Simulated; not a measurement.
# N12Al12, PBEsol: a self-consistent calculation at fixed positions

Program: an electronic-structure code (development build), plane waves with its own PAW datasets. The cell is a slab in vacuum. It was generated, and needn't be a real material.

## Input

Lengths are in Å, energies in eV and positions fractional. Keys for the starting density, mixing and convergence are left out.

```yaml
crystal:
  lattice:
    - [3.194498, 0.0, 0.0]
    - [-1.512413, 6.012483, 0.0]
    - [0.0, 0.0, 31.1260979]
  atoms:
    - { symbol: "N", position: [0.01552, 0.162204, 0.33786475] }
    - { symbol: "N", position: [0.368964, 0.925267, 0.41748581] }
    - { symbol: "N", position: [0.733912, 0.675785, 0.49233487] }
    - { symbol: "N", position: [0.083952, 0.432653, 0.57192581] }
    - { symbol: "N", position: [0.432018, 0.190844, 0.64981856] }
    - { symbol: "N", position: [0.805734, 0.952296, 0.72691726] }
    - { symbol: "N", position: [0.360008, 0.85295, 0.27308274] }
    - { symbol: "N", position: [0.72353, 0.615712, 0.35139702] }
    - { symbol: "N", position: [0.09045, 0.381016, 0.43036685] }
    - { symbol: "N", position: [0.455843, 0.147621, 0.5065287] }
    - { symbol: "N", position: [0.814969, 0.898211, 0.5839655] }
    - { symbol: "N", position: [0.180819, 0.655922, 0.66266089] }
    - { symbol: Al, position: [0.863606, 0.868696, 0.30881638] }
    - { symbol: Al, position: [0.232261, 0.628202, 0.38746273] }
    - { symbol: Al, position: [0.579515, 0.387097, 0.46422163] }
    - { symbol: Al, position: [0.954911, 0.151193, 0.54192855] }
    - { symbol: Al, position: [0.321754, 0.907165, 0.61865733] }
    - { symbol: Al, position: [0.681294, 0.672004, 0.69650018] }
    - { symbol: Al, position: [0.594863, 0.326018, 0.32319259] }
    - { symbol: Al, position: [0.946047, 0.090258, 0.39783863] }
    - { symbol: Al, position: [0.314356, 0.848398, 0.47466634] }
    - { symbol: Al, position: [0.667898, 0.613172, 0.55467539] }
    - { symbol: Al, position: [0.060987, 0.370992, 0.63369339] }
    - { symbol: Al, position: [0.400179, 0.122303, 0.71125836] }
kpoints:
  mp_grid: { grid: [6, 3, 1], shift: [0.5, 0.5, 0.0] }
magnetization:
  spin_polarized: false
scf:
  occupations: { method: fermi_dirac }
  lower_state_search: "off"
hamiltonian:
  pseudopotentials: { kind: paw }
  xc: pbesol
efield:
  axis: 3
  dipole_correction: true
basis:
  ecutwfc: 420
```

## Result

- Free energy: -10859.6700 eV per cell, -452.4862 eV per atom (its zero depends on the PAW datasets)
- Energy extrapolated to zero smearing: -10859.5734 eV per cell
- Valence electrons: 96
- k-points at the start of the run: 9
- Spin: not polarised

Electrons near each atom are the smooth valence density's integral over a sphere (radii in Å: N 1.02, Al 1.40). The spheres may overlap, only waves up to 11 Å⁻¹ are summed, and the values aren't ionic charges.

| Atom | Electrons |
|---|---|
| N 1 | 5.03 |
| N 2 | 5.04 |
| N 3 | 5.00 |
| N 4 | 5.00 |
| N 5 | 4.99 |
| N 6 | 4.83 |
| N 7 | 4.59 |
| N 8 | 4.99 |
| N 9 | 5.03 |
| N 10 | 5.01 |
| N 11 | 5.04 |
| N 12 | 5.03 |
| Al 13 | 2.89 |
| Al 14 | 2.86 |
| Al 15 | 3.15 |
| Al 16 | 2.99 |
| Al 17 | 2.93 |
| Al 18 | 2.73 |
| Al 19 | 2.59 |
| Al 20 | 2.89 |
| Al 21 | 3.00 |
| Al 22 | 2.84 |
| Al 23 | 2.97 |
| Al 24 | 2.57 |

Long-wave Fourier components of the smooth valence density, as its integral over the cell times exp(-iG·r), in electrons:

| h k l | d, Å | Re | Im |
|---|---|---|---|
| 0 0 1 | 31.126 | -64.3 | 1.50 |
| 0 0 2 | 15.563 | 6.60 | -0.25 |
| 0 0 3 | 10.375 | 18.1 | -1.67 |
| 0 0 4 | 7.782 | -5.10 | 1.18 |
| 0 0 5 | 6.225 | -7.86 | 0.46 |
| 0 1 0 | 6.013 | 7.31 | 4.35 |
| 0 1 1 | 5.903 | 0.71 | 1.12 |
| 0 1 -1 | 5.903 | -1.89 | -1.27 |
| 0 1 2 | 5.609 | -7.43 | -5.26 |
| 0 1 -2 | 5.609 | -7.69 | -4.85 |
| 0 1 3 | 5.202 | 1.21 | 0.83 |
| 0 1 -3 | 5.202 | 4.02 | 2.62 |
| 0 0 6 | 5.188 | 3.66 | -0.28 |
| 0 1 4 | 4.758 | 6.17 | 4.21 |

This state isn't known to be the ground state.
